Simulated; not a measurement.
# ErZn12, PBE: a self-consistent calculation at fixed positions

Program: an electronic-structure code (development build), plane waves with its own PAW datasets. The cell is strained, with displaced atoms. It was generated, and needn't be a real material.

## Input

Lengths are in Å, energies in eV and positions fractional. Keys for the starting density, mixing and convergence are left out.

```yaml
crystal:
  lattice:
    - [0.048383, -0.006386, 5.23604]
    - [4.479733, -4.378334, 2.664671]
    - [4.485266, 4.432251, -2.582248]
  atoms:
    - { symbol: Er, position: [0.937057, 0.071859, 0.003478] }
    - { symbol: Zn, position: [0.509539, 0.066993, 0.502821] }
    - { symbol: Zn, position: [0.559392, 0.425038, 0.029245] }
    - { symbol: Zn, position: [0.020777, 0.988466, 0.510208] }
    - { symbol: Zn, position: [0.984388, 0.541045, 0.998035] }
    - { symbol: Zn, position: [0.475307, 0.782478, 0.754975] }
    - { symbol: Zn, position: [0.313194, 0.227924, 0.801498] }
    - { symbol: Zn, position: [0.446632, 0.233131, 0.167955] }
    - { symbol: Zn, position: [0.696769, 0.78312, 0.215767] }
    - { symbol: Zn, position: [0.039428, 0.3499, 0.374617] }
    - { symbol: Zn, position: [0.43966, 0.579037, 0.370635] }
    - { symbol: Zn, position: [0.926348, 0.651837, 0.64947] }
    - { symbol: Zn, position: [0.6562, 0.389366, 0.61918] }
kpoints:
  mp_grid: { grid: [4, 3, 3], shift: [0.5, 0.0, 0.0] }
magnetization:
  spin_polarized: false
scf:
  occupations: { method: fermi_dirac }
  lower_state_search: "off"
hamiltonian:
  pseudopotentials: { kind: paw }
  xc: pbe
basis:
  ecutwfc: 420
```

## Result

- Free energy: -51911.8281 eV per cell, -3993.2175 eV per atom (its zero depends on the PAW datasets)
- Energy extrapolated to zero smearing: -51911.5051 eV per cell
- Valence electrons: 166
- k-points at the start of the run: 18
- Spin: not polarised

Electrons near each atom are the smooth valence density's integral over a sphere (radii in Å: Er 1.40, Zn 1.40). The spheres may overlap, only waves up to 11 Å⁻¹ are summed, and the values aren't ionic charges.

| Atom | Electrons |
|---|---|
| Er 1 | 20.08 |
| Zn 2 | 11.47 |
| Zn 3 | 11.88 |
| Zn 4 | 11.33 |
| Zn 5 | 11.47 |
| Zn 6 | 11.36 |
| Zn 7 | 11.56 |
| Zn 8 | 11.83 |
| Zn 9 | 11.18 |
| Zn 10 | 11.35 |
| Zn 11 | 11.70 |
| Zn 12 | 11.33 |
| Zn 13 | 11.76 |

Long-wave Fourier components of the smooth valence density, as its integral over the cell times exp(-iG·r), in electrons:

| h k l | d, Å | Re | Im |
|---|---|---|---|
| 0 0 1 | 6.319 | 1.38 | 0.29 |
| 0 1 0 | 6.243 | -5.33 | -16.4 |
| 1 1 0 | 4.558 | -2.40 | 0.32 |
| 1 1 -1 | 4.505 | -1.05 | 7.31 |
| 1 0 0 | 4.495 | -5.79 | 12.9 |
| 1 0 -1 | 4.485 | 4.86 | 2.02 |
| 0 1 1 | 4.482 | -5.92 | -6.69 |
| 0 1 -1 | 4.402 | 4.11 | -12.7 |
| 1 1 1 | 3.209 | 10.9 | 5.64 |
| 1 2 0 | 3.193 | 18.7 | -4.77 |
| 1 0 1 | 3.172 | 10.6 | 7.02 |
| 1 0 -2 | 3.162 | 7.15 | 5.15 |
| 1 2 -1 | 3.160 | 17.7 | -27.6 |
| 0 0 2 | 3.160 | 18.7 | -9.87 |

This state isn't known to be the ground state.
